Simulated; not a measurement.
# Rh8Si4, PBE: a self-consistent calculation at fixed positions

Program: an electronic-structure code (development build), plane waves with its own PAW datasets. The cell is a known structure type with other elements put in, then strained and with its atoms displaced. It was generated, and needn't be a real material.

## Input

Lengths are in Å, energies in eV and positions fractional. Keys for the starting density, mixing and convergence are left out.

```yaml
crystal:
  lattice:
    - [5.943042, -0.024321, 0.052854]
    - [-0.017859, 4.339969, 0.03637]
    - [0.072552, 0.067989, 8.01345]
  atoms:
    - { symbol: Rh, position: [0.174614, 0.280423, 0.565605] }
    - { symbol: Rh, position: [0.349315, 0.758942, 0.091804] }
    - { symbol: Rh, position: [0.6831, 0.247119, 0.930947] }
    - { symbol: Rh, position: [0.821251, 0.757212, 0.436186] }
    - { symbol: Rh, position: [0.038678, 0.25555, 0.204376] }
    - { symbol: Rh, position: [0.469333, 0.759954, 0.724553] }
    - { symbol: Rh, position: [0.521863, 0.274432, 0.295573] }
    - { symbol: Rh, position: [0.977471, 0.712561, 0.781245] }
    - { symbol: Si, position: [0.717584, 0.23161, 0.59976] }
    - { symbol: Si, position: [0.748862, 0.746719, 0.107951] }
    - { symbol: Si, position: [0.226446, 0.235508, 0.889755] }
    - { symbol: Si, position: [0.255135, 0.767384, 0.395291] }
kpoints:
  mp_grid: { grid: [3, 4, 3], shift: [0.0, 0.0, 0.5] }
magnetization:
  spin_polarized: false
scf:
  occupations: { method: fermi_dirac }
  lower_state_search: "off"
hamiltonian:
  pseudopotentials: { kind: paw }
  xc: pbe
basis:
  ecutwfc: 420
```

## Result

- Free energy: -53768.8703 eV per cell, -4480.7392 eV per atom (its zero depends on the PAW datasets)
- Energy extrapolated to zero smearing: -53768.6740 eV per cell
- Valence electrons: 152
- k-points at the start of the run: 19
- Spin: not polarised

Electrons near each atom are the smooth valence density's integral over a sphere (radii in Å: Rh 1.40, Si 1.40). The spheres may overlap, only waves up to 11 Å⁻¹ are summed, and the values aren't ionic charges.

| Atom | Electrons |
|---|---|
| Rh 1 | 16.08 |
| Rh 2 | 16.15 |
| Rh 3 | 16.04 |
| Rh 4 | 16.07 |
| Rh 5 | 15.91 |
| Rh 6 | 15.93 |
| Rh 7 | 15.97 |
| Rh 8 | 15.93 |
| Si 9 | 3.14 |
| Si 10 | 3.22 |
| Si 11 | 3.06 |
| Si 12 | 3.22 |

Long-wave Fourier components of the smooth valence density, as its integral over the cell times exp(-iG·r), in electrons:

| h k l | d, Å | Re | Im |
|---|---|---|---|
| 0 0 1 | 8.012 | -1.05 | -1.09 |
| 1 0 0 | 5.942 | -1.99 | -0.64 |
| 1 0 1 | 4.814 | -12.3 | 3.81 |
| 1 0 -1 | 4.732 | -7.94 | -1.32 |
| 0 1 0 | 4.339 | -5.15 | 0.01 |
| 0 0 2 | 4.006 | -12.8 | -1.26 |
| 0 1 1 | 3.843 | -20.2 | -1.94 |
| 0 1 -1 | 3.789 | 24.1 | 0.44 |
| 1 -1 0 | 3.519 | -2.17 | 3.74 |
| 1 1 0 | 3.490 | -4.67 | -1.03 |
| 1 0 2 | 3.350 | -28.8 | 3.47 |
| 1 0 -2 | 3.294 | 31.9 | 6.61 |
| 1 1 1 | 3.229 | 27.2 | -10.3 |
| 1 -1 -1 | 3.225 | -31.1 | 7.31 |

This state isn't known to be the ground state.
